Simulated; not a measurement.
# Mg2N4H4Be8S8, a composed functional: a self-consistent calculation at fixed positions

Program: an electronic-structure code (development build), plane waves with its own PAW datasets. The cell is a stack of two films. It was generated, and needn't be a real material.

## Input

Lengths are in Å, energies in eV and positions fractional. Keys for the starting density, mixing and convergence are left out.

```yaml
crystal:
  lattice:
    - [3.129448, -0.005694, 0.000983]
    - [1.569654, -2.750616, 0.010402]
    - [0.011041, -0.128474, 35.094143]
  atoms:
    - { symbol: Mg, position: [0.525452, 0.673688, 0.05856] }
    - { symbol: Mg, position: [0.522597, 0.59214, 0.176105] }
    - { symbol: "N", position: [0.806602, 0.015794, 0.095708] }
    - { symbol: "N", position: [0.898498, 0.035903, 0.205415] }
    - { symbol: "N", position: [0.198924, 0.329082, 0.023009] }
    - { symbol: "N", position: [0.145868, 0.387085, 0.144531] }
    - { symbol: H, position: [0.817873, 0.981876, 0.01178] }
    - { symbol: H, position: [0.869751, 0.956874, 0.131185] }
    - { symbol: H, position: [0.207054, 0.340261, 0.102194] }
    - { symbol: H, position: [0.215611, 0.290809, 0.221602] }
    - { symbol: Be, position: [0.15527, 0.591155, 0.331691] }
    - { symbol: Be, position: [0.471288, 0.964124, 0.428751] }
    - { symbol: Be, position: [0.791393, 0.293367, 0.518906] }
    - { symbol: Be, position: [0.132357, 0.63412, 0.61187] }
    - { symbol: Be, position: [0.468814, 0.950134, 0.703266] }
    - { symbol: Be, position: [0.807199, 0.281898, 0.794143] }
    - { symbol: Be, position: [0.099051, 0.620219, 0.885785] }
    - { symbol: Be, position: [0.43696, 0.924775, 0.977535] }
    - { symbol: S, position: [0.106122, 0.56961, 0.261478] }
    - { symbol: S, position: [0.526836, 0.869141, 0.356749] }
    - { symbol: S, position: [0.794025, 0.315018, 0.440522] }
    - { symbol: S, position: [0.165828, 0.619194, 0.544037] }
    - { symbol: S, position: [0.410199, 0.953915, 0.631794] }
    - { symbol: S, position: [0.868325, 0.264334, 0.727563] }
    - { symbol: S, position: [0.077683, 0.663412, 0.824357] }
    - { symbol: S, position: [0.54381, 0.899998, 0.91361] }
kpoints:
  mp_grid: { grid: [7, 7, 1], shift: [0.5, 0.5, 0.0] }
magnetization:
  spin_polarized: false
scf:
  occupations: { method: fermi_dirac }
  lower_state_search: "off"
hamiltonian:
  pseudopotentials: { kind: paw }
  xc: { exchange: { rpw86: 0.35, pbe: 0.65 }, correlation: pbesol }
basis:
  ecutwfc: 420
```

## Result

- Free energy: -13496.8042 eV per cell, -519.1079 eV per atom (its zero depends on the PAW datasets)
- Energy extrapolated to zero smearing: -13496.6863 eV per cell
- Valence electrons: 108
- k-points at the start of the run: 25
- Spin: not polarised

Electrons near each atom are the smooth valence density's integral over a sphere (radii in Å: Mg 1.40, N 1.02, H 0.66, Be 1.31, S 1.32). The spheres may overlap, only waves up to 11 Å⁻¹ are summed, and the values aren't ionic charges.

| Atom | Electrons |
|---|---|
| Mg 1 | 9.44 |
| Mg 2 | 10.19 |
| N 3 | 4.76 |
| N 4 | 4.67 |
| N 5 | 4.69 |
| N 6 | 4.69 |
| H 7 | 0.51 |
| H 8 | 0.66 |
| H 9 | 0.53 |
| H 10 | 0.57 |
| Be 11 | 2.49 |
| Be 12 | 3.20 |
| Be 13 | 2.41 |
| Be 14 | 2.88 |
| Be 15 | 2.55 |
| Be 16 | 2.23 |
| Be 17 | 2.62 |
| Be 18 | 1.59 |
| S 19 | 5.10 |
| S 20 | 5.63 |
| S 21 | 5.81 |
| S 22 | 5.65 |
| S 23 | 5.74 |
| S 24 | 5.68 |
| S 25 | 5.61 |
| S 26 | 5.65 |

Long-wave Fourier components of the smooth valence density, as its integral over the cell times exp(-iG·r), in electrons:

| h k l | d, Å | Re | Im |
|---|---|---|---|
| 0 0 1 | 35.093 | 14.6 | -15.3 |
| 0 0 2 | 17.547 | -0.70 | -17.3 |
| 0 0 3 | 11.698 | -8.32 | -7.77 |
| 0 0 4 | 8.773 | -5.96 | 0.30 |
| 0 0 5 | 7.019 | 5.46 | -2.86 |
| 0 0 6 | 5.849 | -0.28 | -12.5 |
| 0 0 7 | 5.013 | -4.79 | -11.7 |
| 0 0 8 | 4.387 | -11.5 | -5.50 |
| 0 0 9 | 3.899 | -8.62 | -0.14 |
| 0 0 10 | 3.509 | -9.36 | -9.15 |
| 0 0 11 | 3.190 | 22.7 | 11.0 |
| 0 0 12 | 2.925 | -0.16 | -2.56 |
| 0 1 0 | 2.748 | -6.35 | 7.36 |
| 0 1 1 | 2.741 | -0.70 | 9.56 |

This state isn't known to be the ground state.
